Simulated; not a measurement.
# Ba2CaCuPt6, a composed functional: a self-consistent calculation at fixed positions

Program: an electronic-structure code (development build), plane waves with its own PAW datasets. The cell is a known structure type with other elements put in, at an estimated volume. It was generated, and needn't be a real material.

## Input

Lengths are in Å, energies in eV and positions fractional. Keys for the starting density, mixing and convergence are left out.

```yaml
crystal:
  lattice:
    - [0.0, 4.414874, 4.414874]
    - [4.414874, 0.0, 4.414874]
    - [4.414874, 4.414874, 0.0]
  atoms:
    - { symbol: Ba, position: [0.25, 0.25, 0.25] }
    - { symbol: Ba, position: [0.75, 0.75, 0.75] }
    - { symbol: Ca, position: [0.0, 0.0, 0.0] }
    - { symbol: Cu, position: [0.5, 0.5, 0.5] }
    - { symbol: Pt, position: [0.731, 0.269, 0.269] }
    - { symbol: Pt, position: [0.269, 0.731, 0.269] }
    - { symbol: Pt, position: [0.269, 0.731, 0.731] }
    - { symbol: Pt, position: [0.731, 0.269, 0.731] }
    - { symbol: Pt, position: [0.269, 0.269, 0.731] }
    - { symbol: Pt, position: [0.731, 0.731, 0.269] }
kpoints:
  mp_grid: { grid: [2, 2, 2], shift: [0, 0, 0] }
magnetization:
  spin_polarized: false
scf:
  occupations: { method: fermi_dirac }
hamiltonian:
  pseudopotentials: { kind: paw }
  xc: { preset: r2scan0, exx: 0.307 }
basis:
  ecutwfc: 500
```

## Result

The hybrid ran on the mesh above. Its free energy and density were then corrected to a 4×4×4 mesh, by adding the change that an r2SCAN run showed between the two meshes.

- Free energy: -95563.7028 eV per cell, -9556.3703 eV per atom (its zero depends on the PAW datasets)
- Valence electrons: 157
- k-points at the start of the run: 3
- Spin: not polarised

Electrons near each atom are the smooth valence density's integral over a sphere (radii in Å: Ba 1.40, Ca 1.40, Cu 1.40, Pt 1.40). The spheres may overlap, only waves up to 11 Å⁻¹ are summed, and the values aren't ionic charges.

| Atom | Electrons |
|---|---|
| Ba 1 | 7.53 |
| Ba 2 | 7.53 |
| Ca 3 | 9.93 |
| Cu 4 | 23.12 |
| Pt 5 | 17.51 |
| Pt 6 | 17.51 |
| Pt 7 | 17.51 |
| Pt 8 | 17.51 |
| Pt 9 | 17.51 |
| Pt 10 | 17.51 |

Long-wave Fourier components of the smooth valence density, as its integral over the cell times exp(-iG·r), in electrons:

| h k l | d, Å | Re | Im |
|---|---|---|---|
| 0 0 1 | 5.098 | -20.0 | 0.00 |
| 0 1 0 | 5.098 | -20.0 | 0.00 |
| 1 0 0 | 5.098 | -20.0 | 0.00 |
| 1 1 1 | 5.098 | -20.0 | 0.00 |
| 0 1 1 | 4.415 | 41.4 | 0.00 |
| 1 0 1 | 4.415 | 41.4 | 0.00 |
| 1 1 0 | 4.415 | 41.4 | 0.00 |
| 0 1 -1 | 3.122 | 6.61 | 0.00 |
| 1 0 -1 | 3.122 | 6.61 | 0.00 |
| 1 1 2 | 3.122 | 6.61 | 0.00 |
| 1 2 1 | 3.122 | 6.61 | 0.00 |
| 1 -1 0 | 3.122 | 6.61 | 0.00 |
| 2 1 1 | 3.122 | 6.61 | 0.00 |
| 0 1 2 | 2.662 | -6.59 | 0.00 |

This state isn't known to be the ground state.
